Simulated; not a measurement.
# AuC6N6, BLYP: a self-consistent calculation at fixed positions

Program: an electronic-structure code (development build), plane waves with its own PAW datasets. The system is an isolated atom, molecule or cluster in a periodic box.

## Input

Lengths are in Å, energies in eV and positions fractional. Keys for the starting density, mixing and convergence are left out.

```yaml
crystal:
  lattice:
    - [14.064475, 0.0, 0.0]
    - [0.0, 14.084514, 0.0]
    - [0.0, 0.0, 14.397481]
  atoms:
    - { symbol: Au, position: [0.495192481, 0.49981586, 0.509971778] }
    - { symbol: C, position: [0.451998015, 0.467084008, 0.363600692] }
    - { symbol: "N", position: [0.435703947, 0.448720076, 0.286615157] }
    - { symbol: C, position: [0.547412496, 0.629548566, 0.459122621] }
    - { symbol: "N", position: [0.575453079, 0.70701608, 0.428710532] }
    - { symbol: C, position: [0.545760901, 0.533258909, 0.640002466] }
    - { symbol: "N", position: [0.57447887, 0.535628989, 0.713384843] }
    - { symbol: C, position: [0.451778168, 0.359104811, 0.538820932] }
    - { symbol: "N", position: [0.4268589, 0.29298392, 0.563257438] }
    - { symbol: C, position: [0.642010538, 0.440144294, 0.473933084] }
    - { symbol: "N", position: [0.706598639, 0.408434123, 0.449669214] }
    - { symbol: C, position: [0.371001129, 0.550687283, 0.533308217] }
    - { symbol: "N", position: [0.293401361, 0.587781031, 0.551318387] }
kpoints:
  mp_grid: { grid: [1, 1, 1], shift: [0.0, 0.0, 0.0] }
magnetization:
  spin_polarized: true
scf:
  occupations: { method: fermi_dirac, width: 0.0124 }
hamiltonian:
  pseudopotentials: { kind: paw }
  xc: blyp
basis:
  ecutwfc: 420
```

## Result

- Free energy: -16982.7754 eV per cell, -1306.3673 eV per atom (its zero depends on the PAW datasets)
- Energy extrapolated to zero smearing: -16982.7674 eV per cell
- Valence electrons: 73
- k-points at the start of the run: 1
- Spin: collinear
- Total spin moment of the cell: about 1.0 μB

Electrons near each atom are the smooth valence density's integral over a sphere (radii in Å: Au 1.40, C 1.06, N 1.02). The spheres may overlap, only waves up to 11 Å⁻¹ are summed, and the values aren't ionic charges. The spin moments are the program's own, from other spheres that don't overlap.

| Atom | Electrons | Spin moment, μB |
|---|---|---|
| Au 1 | 18.26 | 0.00 |
| C 2 | 4.50 | 0.02 |
| N 3 | 5.16 | 0.04 |
| C 4 | 4.27 | 0.02 |
| N 5 | 4.95 | 0.06 |
| C 6 | 4.72 | 0.01 |
| N 7 | 5.25 | 0.03 |
| C 8 | 5.02 | 0.01 |
| N 9 | 5.47 | 0.03 |
| C 10 | 4.88 | 0.01 |
| N 11 | 5.42 | 0.05 |
| C 12 | 4.43 | 0.02 |
| N 13 | 4.96 | 0.06 |

Long-wave Fourier components of the smooth valence density, as its integral over the cell times exp(-iG·r), in electrons:

| h k l | d, Å | Re | Im |
|---|---|---|---|
| 0 0 1 | 14.398 | -59.0 | 1.12 |
| 0 1 0 | 14.085 | -58.6 | -1.05 |
| 1 0 0 | 14.065 | -58.5 | -0.03 |
| 0 1 1 | 10.068 | 45.8 | -0.56 |
| 0 1 -1 | 10.068 | 47.0 | 2.16 |
| 1 0 1 | 10.061 | 47.2 | -0.70 |
| 1 0 -1 | 10.061 | 45.7 | 1.27 |
| 1 1 0 | 9.952 | 46.5 | 0.87 |
| 1 -1 0 | 9.952 | 47.5 | -0.73 |
| 1 1 1 | 8.187 | -36.5 | 0.51 |
| 1 1 -1 | 8.187 | -37.6 | -2.23 |
| 1 -1 1 | 8.187 | -34.1 | 1.21 |
| 1 -1 -1 | 8.187 | -37.5 | -0.74 |
| 0 0 2 | 7.199 | 33.7 | -2.06 |

This state isn't known to be the ground state.
